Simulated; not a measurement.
# Ni2Fe2Se4, PBE: a self-consistent calculation at fixed positions

Program: an electronic-structure code (development build), plane waves with its own PAW datasets. The cell is a known structure type with other elements put in, at an estimated volume. It was generated, and needn't be a real material.

## Input

Lengths are in Å, energies in eV and positions fractional. Keys for the starting density, mixing and convergence are left out.

```yaml
crystal:
  lattice:
    - [0.0, 5.492891, 0.0]
    - [5.492891, 0.0, 0.0]
    - [2.746445, 2.746445, -5.479606]
  atoms:
    - { symbol: Ni, position: [0.0, 0.0, 0.0] }
    - { symbol: Ni, position: [0.75, 0.25, 0.5] }
    - { symbol: Fe, position: [0.5, 0.5, 0.0] }
    - { symbol: Fe, position: [0.25, 0.75, 0.5] }
    - { symbol: Se, position: [0.375, 0.4107, 0.75] }
    - { symbol: Se, position: [0.5893, 0.125, 0.25] }
    - { symbol: Se, position: [0.875, 0.8393, 0.75] }
    - { symbol: Se, position: [0.1607, 0.625, 0.25] }
kpoints:
  mp_grid: { grid: [4, 4, 4], shift: [0.0, 0.0, 0.5] }
magnetization:
  spin_polarized: false
scf:
  occupations: { method: fermi_dirac }
  lower_state_search: "off"
hamiltonian:
  pseudopotentials: { kind: paw }
  xc: pbe
basis:
  ecutwfc: 420
```

## Result

- Free energy: -42516.8687 eV per cell, -5314.6086 eV per atom (its zero depends on the PAW datasets)
- Energy extrapolated to zero smearing: -42516.7122 eV per cell
- Valence electrons: 132
- k-points at the start of the run: 11
- Spin: not polarised

Electrons near each atom are the smooth valence density's integral over a sphere (radii in Å: Ni 1.38, Fe 1.40, Se 1.40). The spheres may overlap, only waves up to 11 Å⁻¹ are summed, and the values aren't ionic charges.

| Atom | Electrons |
|---|---|
| Ni 1 | 17.37 |
| Ni 2 | 17.37 |
| Fe 3 | 16.05 |
| Fe 4 | 16.05 |
| Se 5 | 15.21 |
| Se 6 | 15.21 |
| Se 7 | 15.21 |
| Se 8 | 15.21 |

Long-wave Fourier components of the smooth valence density, as its integral over the cell times exp(-iG·r), in electrons:

| h k l | d, Å | Re | Im |
|---|---|---|---|
| 0 1 0 | 4.911 | -2.17 | 2.17 |
| 0 1 1 | 4.911 | -2.17 | -2.17 |
| 1 0 0 | 4.911 | -2.17 | -2.17 |
| 1 0 1 | 4.911 | -2.17 | 2.17 |
| 1 1 0 | 3.169 | 51.4 | 43.7 |
| 1 1 2 | 3.169 | 51.4 | -43.7 |
| 1 -1 -1 | 3.169 | 51.4 | -43.7 |
| 1 -1 1 | 3.169 | 51.4 | 43.7 |
| 0 1 2 | 3.042 | 5.59 | -5.59 |
| 0 1 -1 | 3.042 | 5.59 | 5.59 |
| 1 0 2 | 3.042 | 5.59 | 5.59 |
| 1 0 -1 | 3.042 | 5.59 | -5.59 |
| 0 2 1 | 2.746 | 8.86 | 0.00 |
| 2 0 1 | 2.746 | 8.86 | 0.00 |

This state isn't known to be the ground state.
